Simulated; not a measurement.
# Sb2SmMg2, a composed functional: a self-consistent calculation at fixed positions

Program: an electronic-structure code (development build), plane waves with its own PAW datasets. The cell is a known structure type with other elements put in, at an estimated volume. It was generated, and needn't be a real material.

## Input

Lengths are in Å, energies in eV and positions fractional. Keys for the starting density, mixing and convergence are left out.

```yaml
crystal:
  lattice:
    - [4.724206, 0.0, 0.0]
    - [-2.362103, 4.091284, 0.0]
    - [0.0, 0.0, 7.660325]
  atoms:
    - { symbol: Sb, position: [0.6667, 0.3333, 0.24529] }
    - { symbol: Sb, position: [0.3333, 0.6667, 0.75471] }
    - { symbol: Sm, position: [0.0, 0.0, 0.0] }
    - { symbol: Mg, position: [0.6667, 0.3333, 0.6317] }
    - { symbol: Mg, position: [0.3333, 0.6667, 0.3683] }
kpoints:
  mp_grid: { grid: [5, 5, 3], shift: [0.0, 0.0, 0.0] }
magnetization:
  spin_polarized: false
scf:
  occupations: { method: methfessel_paxton, width: 0.0626 }
  lower_state_search: "off"
hamiltonian:
  pseudopotentials: { kind: paw }
  xc: { exchange: { slater: 0.49, rpw86: 0.51 }, correlation: lyp }
basis:
  ecutwfc: 420
```

## Result

- Free energy: -24771.7587 eV per cell, -4954.3517 eV per atom (its zero depends on the PAW datasets)
- Energy extrapolated to zero smearing: -24771.7600 eV per cell
- Valence electrons: 66
- k-points at the start of the run: 24
- Spin: not polarised

Electrons near each atom are the smooth valence density's integral over a sphere (radii in Å: Sb 1.40, Sm 1.40, Mg 1.40). The spheres may overlap, only waves up to 11 Å⁻¹ are summed, and the values aren't ionic charges.

| Atom | Electrons |
|---|---|
| Sb 1 | 13.27 |
| Sb 2 | 13.27 |
| Sm 3 | 13.66 |
| Mg 4 | 8.89 |
| Mg 5 | 8.89 |

Long-wave Fourier components of the smooth valence density, as its integral over the cell times exp(-iG·r), in electrons:

| h k l | d, Å | Re | Im |
|---|---|---|---|
| 0 0 1 | 7.660 | 2.49 | 0.00 |
| 0 1 0 | 4.091 | -8.05 | 0.00 |
| 1 0 0 | 4.091 | -8.05 | 0.00 |
| 1 -1 0 | 4.091 | -8.07 | 0.00 |
| 0 0 2 | 3.830 | -12.1 | 0.00 |
| 0 1 1 | 3.609 | 6.93 | 0.00 |
| 0 1 -1 | 3.609 | 23.1 | 0.00 |
| 1 0 1 | 3.609 | 23.1 | 0.00 |
| 1 0 -1 | 3.609 | 6.93 | 0.00 |
| 1 -1 1 | 3.609 | 6.93 | 0.00 |
| 1 -1 -1 | 3.609 | 23.1 | 0.00 |
| 0 1 2 | 2.796 | 4.39 | 0.00 |
| 0 1 -2 | 2.796 | 29.7 | 0.00 |
| 1 0 2 | 2.796 | 29.7 | 0.00 |

This state isn't known to be the ground state.
